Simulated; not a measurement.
# Ti12O24, PBE +U: a self-consistent calculation at fixed positions

Program: an electronic-structure code (development build), plane waves with its own PAW datasets. The cell is a crystal's, with a point defect. It was generated, and needn't be a real material.

## Input

Lengths are in Å, energies in eV and positions fractional. Keys for the starting density, mixing and convergence are left out.

```yaml
crystal:
  lattice:
    - [4.6284896, 4.6284896, 0.0]
    - [-4.6284896, 4.6284896, 0.0]
    - [0.0, 0.0, 8.95612737]
  atoms:
    - { symbol: Ti, position: [0.0, 0.0, 0.0], spin: 1.0 }
    - { symbol: Ti, position: [0.0, 0.0, 0.333333333] }
    - { symbol: Ti, position: [0.0, 0.0, 0.666666667] }
    - { symbol: Ti, position: [0.5, 0.5, 0.0] }
    - { symbol: Ti, position: [0.5, 0.5, 0.333333333] }
    - { symbol: Ti, position: [0.5, 0.5, 0.666666667] }
    - { symbol: Ti, position: [0.5, 0.0, 0.166666667] }
    - { symbol: Ti, position: [0.5, 0.0, 0.5] }
    - { symbol: Ti, position: [0.5, 0.0, 0.833333333] }
    - { symbol: Ti, position: [0.0, 0.5, 0.166666667] }
    - { symbol: Ti, position: [0.0, 0.5, 0.5] }
    - { symbol: Ti, position: [0.0, 0.5, 0.833333333] }
    - { symbol: O, position: [0.321566438, 0.0, 0.0] }
    - { symbol: O, position: [0.304, 0.0, 0.333333333] }
    - { symbol: O, position: [0.304, 0.0, 0.666666667] }
    - { symbol: O, position: [0.804, 0.5, 0.0] }
    - { symbol: O, position: [0.804, 0.5, 0.333333333] }
    - { symbol: O, position: [0.804, 0.5, 0.666666667] }
    - { symbol: O, position: [0.678433562, 0.0, 0.0] }
    - { symbol: O, position: [0.696, 0.0, 0.333333333] }
    - { symbol: O, position: [0.696, 0.0, 0.666666667] }
    - { symbol: O, position: [0.196, 0.5, 0.0] }
    - { symbol: O, position: [0.196, 0.5, 0.333333333] }
    - { symbol: O, position: [0.196, 0.5, 0.666666667] }
    - { symbol: O, position: [0.5, 0.696, 0.166666667] }
    - { symbol: O, position: [0.5, 0.696, 0.5] }
    - { symbol: O, position: [0.5, 0.696, 0.833333333] }
    - { symbol: O, position: [0.0, 0.207450109, 0.176403154] }
    - { symbol: O, position: [0.0, 0.196, 0.5] }
    - { symbol: O, position: [0.0, 0.207450109, 0.823596846] }
    - { symbol: O, position: [0.5, 0.304, 0.166666667] }
    - { symbol: O, position: [0.5, 0.304, 0.5] }
    - { symbol: O, position: [0.5, 0.304, 0.833333333] }
    - { symbol: O, position: [0.0, 0.792549891, 0.176403154] }
    - { symbol: O, position: [0.0, 0.804, 0.5] }
    - { symbol: O, position: [0.0, 0.792549891, 0.823596846] }
kpoints:
  mp_grid: { grid: [3, 3, 2], shift: [0.5, 0.5, 0.5] }
magnetization:
  spin_polarized: true
scf:
  occupations: { method: fermi_dirac, width: 0.0958 }
hamiltonian:
  pseudopotentials: { kind: paw }
  xc: pbe
  hubbard:
    projectors: all-electron-ortho-atomic
    sites: [{ species: Ti, l: d, u_eff: 3.94 }]
basis:
  ecutwfc: 420
total_charge: -1
```

## Result

- Free energy: -43613.6609 eV per cell, -1211.4906 eV per atom (its zero depends on the PAW datasets)
- Energy extrapolated to zero smearing: -43613.6606 eV per cell
- Valence electrons: 289
- k-points at the start of the run: 4
- Spin: collinear

Electrons near each atom are the smooth valence density's integral over a sphere (radii in Å: Ti 1.40, O 0.95). The spheres may overlap, only waves up to 11 Å⁻¹ are summed, and the values aren't ionic charges. The spin moments are the program's own, from other spheres that don't overlap.

| Atom | Electrons | Spin moment, μB |
|---|---|---|
| Ti 1 | 11.16 | 0.71 |
| Ti 2 | 11.78 | 0.01 |
| Ti 3 | 11.78 | 0.01 |
| Ti 4 | 11.73 | 0.00 |
| Ti 5 | 11.73 | 0.00 |
| Ti 6 | 11.73 | 0.00 |
| Ti 7 | 11.97 | 0.00 |
| Ti 8 | 11.73 | 0.00 |
| Ti 9 | 11.97 | 0.00 |
| Ti 10 | 11.95 | 0.01 |
| Ti 11 | 11.73 | 0.00 |
| Ti 12 | 11.95 | 0.01 |
| O 13 | 5.83 | -0.01 |
| O 14 | 5.80 | 0.00 |
| O 15 | 5.80 | 0.00 |
| O 16 | 5.80 | 0.00 |
| O 17 | 5.80 | 0.00 |
| O 18 | 5.80 | 0.00 |
| O 19 | 5.83 | -0.01 |
| O 20 | 5.80 | 0.00 |
| O 21 | 5.80 | 0.00 |
| O 22 | 5.80 | 0.00 |
| O 23 | 5.80 | 0.00 |
| O 24 | 5.80 | 0.00 |
| O 25 | 5.79 | 0.00 |
| O 26 | 5.79 | 0.00 |
| O 27 | 5.79 | 0.00 |
| O 28 | 5.79 | 0.00 |
| O 29 | 5.80 | 0.00 |
| O 30 | 5.79 | 0.00 |
| O 31 | 5.79 | 0.00 |
| O 32 | 5.79 | 0.00 |
| O 33 | 5.79 | 0.00 |
| O 34 | 5.79 | 0.00 |
| O 35 | 5.80 | 0.00 |
| O 36 | 5.79 | 0.00 |

Long-wave Fourier components of the smooth valence density, as its integral over the cell times exp(-iG·r), in electrons:

| h k l | d, Å | Re | Im |
|---|---|---|---|
| 0 0 1 | 8.956 | -1.22 | 0.00 |
| 0 1 0 | 6.546 | -1.52 | 0.00 |
| 1 0 0 | 6.546 | -0.99 | 0.00 |
| 0 1 1 | 5.285 | -1.02 | 0.00 |
| 0 1 -1 | 5.285 | -1.02 | 0.00 |
| 1 0 1 | 5.285 | -2.24 | 0.00 |
| 1 0 -1 | 5.285 | -2.24 | 0.00 |
| 1 1 0 | 4.628 | -2.52 | 0.00 |
| 1 -1 0 | 4.628 | -2.52 | 0.00 |
| 0 0 2 | 4.478 | -2.18 | 0.00 |
| 1 1 1 | 4.112 | -2.02 | 0.00 |
| 1 1 -1 | 4.112 | -2.02 | 0.00 |
| 1 -1 1 | 4.112 | -2.02 | 0.00 |
| 1 -1 -1 | 4.112 | -2.02 | 0.00 |

This state isn't known to be the ground state.
